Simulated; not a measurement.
# Ni2O4Ag4, PBE +U: a self-consistent calculation at fixed positions

Program: an electronic-structure code (development build), plane waves with its own PAW datasets. The cell matches entry 1509682 of the Crystallography Open Database, at 1.002 times its volume per atom.

## Input

Lengths are in Å, energies in eV and positions fractional. Keys for the starting density, mixing and convergence are left out.

```yaml
crystal:
  lattice:
    - [2.52572718, 1.45821624, 0.0]
    - [2.52572718, -1.45821624, 0.0]
    - [3.36764958, 0.0, -16.06954399]
  atoms:
    - { symbol: Ni, position: [0.0, 0.0, 0.0] }
    - { symbol: Ni, position: [0.0, 0.0, 0.5] }
    - { symbol: O, position: [0.3894, 0.3894, 0.43665] }
    - { symbol: O, position: [0.3894, 0.3894, 0.93665] }
    - { symbol: O, position: [0.6106, 0.6106, 0.06335] }
    - { symbol: O, position: [0.6106, 0.6106, 0.56335] }
    - { symbol: Ag, position: [0.7911, 0.7911, 0.320565] }
    - { symbol: Ag, position: [0.7911, 0.7911, 0.820565] }
    - { symbol: Ag, position: [0.2089, 0.2089, 0.179435] }
    - { symbol: Ag, position: [0.2089, 0.2089, 0.679435] }
kpoints:
  mp_grid: { grid: [7, 7, 2], shift: [0.5, 0.5, 0.0] }
magnetization:
  spin_polarized: true
scf:
  occupations: { method: fermi_dirac }
hamiltonian:
  pseudopotentials: { kind: paw }
  xc: pbe
  hubbard:
    projectors: all-electron-ortho-atomic
    sites: [{ species: Ni, l: d, u: 4.75, j: 0.62 }]
basis:
  ecutwfc: 420
```

## Result

- Free energy: -44302.4593 eV per cell, -4430.2459 eV per atom (its zero depends on the PAW datasets)
- Energy extrapolated to zero smearing: -44302.3992 eV per cell
- Valence electrons: 136
- k-points at the start of the run: 32
- Spin: collinear
- Total spin moment of the cell: about 2.1 μB

Electrons near each atom are the smooth valence density's integral over a sphere (radii in Å: Ni 1.38, O 0.95, Ag 1.40). The spheres may overlap, only waves up to 11 Å⁻¹ are summed, and the values aren't ionic charges. The spin moments are the program's own, from other spheres that don't overlap.

| Atom | Electrons | Spin moment, μB |
|---|---|---|
| Ni 1 | 18.32 | 1.24 |
| Ni 2 | 18.32 | 1.24 |
| O 3 | 5.63 | -0.11 |
| O 4 | 5.63 | -0.11 |
| O 5 | 5.63 | -0.11 |
| O 6 | 5.63 | -0.11 |
| Ag 7 | 18.03 | -0.01 |
| Ag 8 | 18.03 | -0.01 |
| Ag 9 | 18.03 | -0.01 |
| Ag 10 | 18.03 | -0.01 |

Long-wave Fourier components of the smooth valence density, as the integral over the cell of the density times exp(-iG·r), in electrons:

| h k l | d, Å | Re | Im |
|---|---|---|---|
| 0 0 2 | 8.035 | 5.38 | 0.00 |
| 0 0 4 | 4.017 | 17.9 | 0.00 |
| 0 0 6 | 2.678 | 54.2 | 0.00 |
| 1 1 2 | 2.512 | 22.9 | 0.00 |
| 0 1 0 | 2.512 | 23.8 | 0.00 |
| 1 0 0 | 2.512 | 23.8 | 0.00 |
| 1 1 0 | 2.472 | -10.2 | 0.00 |
| 1 0 2 | 2.472 | -16.0 | 0.00 |
| 0 1 2 | 2.472 | -16.0 | 0.00 |
| 1 1 4 | 2.329 | 35.7 | 0.00 |
| 0 1 -2 | 2.329 | 32.7 | 0.00 |
| 1 0 -2 | 2.329 | 32.7 | 0.00 |
| 1 1 -2 | 2.237 | 70.2 | 0.00 |
| 1 0 4 | 2.237 | 66.4 | 0.00 |

This state isn't known to be the ground state.
